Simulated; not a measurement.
# C4O4, PBE: a self-consistent calculation at fixed positions

Program: an electronic-structure code (development build), plane waves with its own PAW datasets. The cell is strained, with displaced atoms. It was generated, and needn't be a real material.

## Input

Lengths are in Å, energies in eV and positions fractional. Keys for the starting density, mixing and convergence are left out.

```yaml
crystal:
  lattice:
    - [5.6979606, 0.0032583, 0.00334596]
    - [0.0032583, 5.68525222, 0.00747986]
    - [0.00334596, 0.00747986, 5.69605443]
  atoms:
    - { symbol: C, position: [0.96383797, 0.95972976, 0.96633749] }
    - { symbol: C, position: [0.54756304, 0.05854253, 0.46190089] }
    - { symbol: C, position: [0.46783051, 0.53995226, 0.05857378] }
    - { symbol: C, position: [0.0443798, 0.44062583, 0.55377625] }
    - { symbol: O, position: [0.05534633, 0.07043188, 0.08059532] }
    - { symbol: O, position: [0.44549863, 0.93910884, 0.56317065] }
    - { symbol: O, position: [0.57591922, 0.43438328, 0.93541041] }
    - { symbol: O, position: [0.93123446, 0.56389145, 0.44654318] }
kpoints:
  mp_grid: { grid: [3, 3, 3], shift: [0.0, 0.0, 0.5] }
magnetization:
  spin_polarized: false
scf:
  occupations: { method: fermi_dirac, width: 0.0371 }
  lower_state_search: "off"
hamiltonian:
  pseudopotentials: { kind: paw }
  xc: pbe
basis:
  ecutwfc: 420
```

## Result

- Free energy: -3265.5705 eV per cell, -408.1963 eV per atom (its zero depends on the PAW datasets)
- Energy extrapolated to zero smearing: -3265.5705 eV per cell
- Valence electrons: 40
- k-points at the start of the run: 14
- Spin: not polarised

Electrons near each atom are the smooth valence density's integral over a sphere (radii in Å: C 1.06, O 0.95). The spheres may overlap, only waves up to 11 Å⁻¹ are summed, and the values aren't ionic charges.

| Atom | Electrons |
|---|---|
| C 1 | 5.25 |
| C 2 | 5.15 |
| C 3 | 4.86 |
| C 4 | 4.74 |
| O 5 | 6.17 |
| O 6 | 6.13 |
| O 7 | 6.03 |
| O 8 | 5.99 |

Long-wave Fourier components of the smooth valence density, as its integral over the cell times exp(-iG·r), in electrons:

| h k l | d, Å | Re | Im |
|---|---|---|---|
| 1 0 0 | 5.698 | 0.10 | 1.27 |
| 0 0 1 | 5.696 | -0.44 | -0.36 |
| 0 1 0 | 5.685 | -0.01 | -1.09 |
| 1 0 1 | 4.031 | 0.03 | -3.87 |
| 0 1 1 | 4.029 | -0.28 | -4.42 |
| 1 1 0 | 4.027 | 0.11 | -4.54 |
| 1 0 -1 | 4.026 | 0.60 | 4.29 |
| 1 -1 0 | 4.022 | 0.11 | -4.13 |
| 0 1 -1 | 4.019 | -0.01 | -3.24 |
| 1 1 1 | 3.292 | 22.5 | -0.88 |
| 1 -1 -1 | 3.287 | 21.7 | 1.84 |
| 1 -1 1 | 3.284 | 22.4 | -2.10 |
| 1 1 -1 | 3.284 | 22.8 | 0.06 |
| 2 0 0 | 2.849 | 18.6 | -0.79 |

This state isn't known to be the ground state.
